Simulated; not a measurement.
# Y4Pb2Ag10, r2SCAN: a self-consistent calculation at fixed positions

Program: an electronic-structure code (development build), plane waves with its own PAW datasets. The cell is a known structure type with other elements put in, then strained and with its atoms displaced. It was generated, and needn't be a real material.

## Input

Lengths are in Å, energies in eV and positions fractional. Keys for the starting density, mixing and convergence are left out.

```yaml
crystal:
  lattice:
    - [4.475284, -0.039816, -0.046947]
    - [2.311822, -8.407262, -0.092567]
    - [0.095965, -0.075806, -8.908234]
  atoms:
    - { symbol: "Y", position: [0.790923, 0.396207, 0.779388] }
    - { symbol: "Y", position: [0.173847, 0.597123, 0.243958] }
    - { symbol: "Y", position: [0.026969, 0.98443, 0.013983] }
    - { symbol: "Y", position: [0.032398, 0.000984, 0.514255] }
    - { symbol: Pb, position: [0.437699, 0.096457, 0.74556] }
    - { symbol: Pb, position: [0.544962, 0.882903, 0.236441] }
    - { symbol: Ag, position: [0.220984, 0.645791, 0.891407] }
    - { symbol: Ag, position: [0.78995, 0.377724, 0.386606] }
    - { symbol: Ag, position: [0.803868, 0.380186, 0.102973] }
    - { symbol: Ag, position: [0.183198, 0.61403, 0.625989] }
    - { symbol: Ag, position: [0.358136, 0.324744, 0.982077] }
    - { symbol: Ag, position: [0.660792, 0.668497, 0.48006] }
    - { symbol: Ag, position: [0.670857, 0.677205, 0.010194] }
    - { symbol: Ag, position: [0.352002, 0.323023, 0.512327] }
    - { symbol: Ag, position: [0.600972, 0.764996, 0.749803] }
    - { symbol: Ag, position: [0.363985, 0.215431, 0.240346] }
kpoints:
  mp_grid: { grid: [4, 2, 2], shift: [0.5, 0.0, 0.5] }
magnetization:
  spin_polarized: false
scf:
  occupations: { method: fermi_dirac, width: 0.0112 }
  lower_state_search: "off"
hamiltonian:
  pseudopotentials: { kind: paw }
  xc: r2scan
basis:
  ecutwfc: 500
```

## Result

- Free energy: -115320.1311 eV per cell, -7207.5082 eV per atom (its zero depends on the PAW datasets)
- Energy extrapolated to zero smearing: -115320.1310 eV per cell
- Valence electrons: 262
- k-points at the start of the run: 8
- Spin: not polarised

Electrons near each atom are the smooth valence density's integral over a sphere (radii in Å: Y 1.40, Pb 1.40, Ag 1.40). The spheres may overlap, only waves up to 11 Å⁻¹ are summed, and the values aren't ionic charges.

| Atom | Electrons |
|---|---|
| Y 1 | 8.83 |
| Y 2 | 8.80 |
| Y 3 | 8.74 |
| Y 4 | 8.68 |
| Pb 5 | 12.27 |
| Pb 6 | 12.33 |
| Ag 7 | 18.57 |
| Ag 8 | 18.41 |
| Ag 9 | 18.46 |
| Ag 10 | 18.40 |
| Ag 11 | 18.45 |
| Ag 12 | 18.34 |
| Ag 13 | 18.58 |
| Ag 14 | 18.37 |
| Ag 15 | 18.42 |
| Ag 16 | 18.27 |

Long-wave Fourier components of the smooth valence density, as its integral over the cell times exp(-iG·r), in electrons:

| h k l | d, Å | Re | Im |
|---|---|---|---|
| 0 0 1 | 8.906 | 6.13 | 1.48 |
| 0 1 0 | 8.386 | -54.0 | 3.13 |
| 0 1 1 | 6.156 | -34.1 | 2.08 |
| 0 1 -1 | 6.056 | 34.2 | 3.73 |
| 0 0 2 | 4.453 | 19.3 | -1.70 |
| 1 1 0 | 4.342 | -25.8 | -7.59 |
| 1 0 0 | 4.304 | -38.7 | -3.17 |
| 0 2 0 | 4.193 | -41.8 | -1.57 |
| 0 1 2 | 3.960 | -29.5 | -8.24 |
| 1 1 1 | 3.941 | -11.2 | 3.92 |
| 0 1 -2 | 3.906 | -27.5 | 2.21 |
| 1 0 1 | 3.900 | 13.9 | -2.77 |
| 1 1 -1 | 3.865 | 16.1 | -6.49 |
| 1 0 -1 | 3.851 | -16.3 | 3.23 |

This state isn't known to be the ground state.
